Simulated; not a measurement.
# Ba4P2, PBE: a self-consistent calculation at fixed positions

Program: an electronic-structure code (development build), plane waves with its own PAW datasets. The cell is a known structure type with other elements put in, then strained and with its atoms displaced. It was generated, and needn't be a real material.

## Input

Lengths are in Å, energies in eV and positions fractional. Keys for the starting density, mixing and convergence are left out.

```yaml
crystal:
  lattice:
    - [-0.060367, 5.137665, -0.007442]
    - [5.032607, -0.060367, -0.013403]
    - [2.508798, 2.551241, -8.539814]
  atoms:
    - { symbol: Ba, position: [0.434942, 0.964348, 0.041793] }
    - { symbol: Ba, position: [0.967534, 0.47796, 0.000954] }
    - { symbol: Ba, position: [0.35846, 0.308734, 0.36854] }
    - { symbol: Ba, position: [0.63182, 0.82012, 0.658543] }
    - { symbol: P, position: [0.089374, 0.098385, 0.753031] }
    - { symbol: P, position: [0.864215, 0.918655, 0.256402] }
kpoints:
  mp_grid: { grid: [4, 4, 2], shift: [0.0, 0.5, 0.0] }
magnetization:
  spin_polarized: false
scf:
  occupations: { method: fermi_dirac }
  lower_state_search: "off"
hamiltonian:
  pseudopotentials: { kind: paw }
  xc: pbe
basis:
  ecutwfc: 420
```

## Result

- Free energy: -25313.5276 eV per cell, -4218.9213 eV per atom (its zero depends on the PAW datasets)
- Energy extrapolated to zero smearing: -25313.4709 eV per cell
- Valence electrons: 50
- k-points at the start of the run: 16
- Spin: not polarised

Electrons near each atom are the smooth valence density's integral over a sphere (radii in Å: Ba 1.40, P 1.39). The spheres may overlap, only waves up to 11 Å⁻¹ are summed, and the values aren't ionic charges.

| Atom | Electrons |
|---|---|
| Ba 1 | 7.46 |
| Ba 2 | 7.45 |
| Ba 3 | 7.36 |
| Ba 4 | 7.38 |
| P 5 | 4.35 |
| P 6 | 4.35 |

Long-wave Fourier components of the smooth valence density, as its integral over the cell times exp(-iG·r), in electrons:

| h k l | d, Å | Re | Im |
|---|---|---|---|
| 0 0 1 | 8.529 | 6.37 | -1.35 |
| 1 0 1 | 4.923 | 2.06 | 0.99 |
| 1 0 0 | 4.914 | -2.38 | -0.71 |
| 0 1 1 | 4.833 | -5.20 | 3.34 |
| 0 1 0 | 4.819 | 6.37 | 0.01 |
| 0 0 2 | 4.265 | 1.22 | -2.06 |
| 1 0 2 | 3.817 | 4.09 | -0.14 |
| 1 0 -1 | 3.806 | 6.79 | -1.58 |
| 0 1 2 | 3.778 | 2.66 | -6.56 |
| 0 1 -1 | 3.758 | 3.36 | -0.74 |
| 1 -1 0 | 3.638 | 2.26 | 2.75 |
| 1 1 1 | 3.552 | 4.42 | -6.57 |
| 1 -1 -1 | 3.348 | -7.80 | -1.88 |
| 1 -1 1 | 3.344 | -15.0 | -2.57 |

This state isn't known to be the ground state.
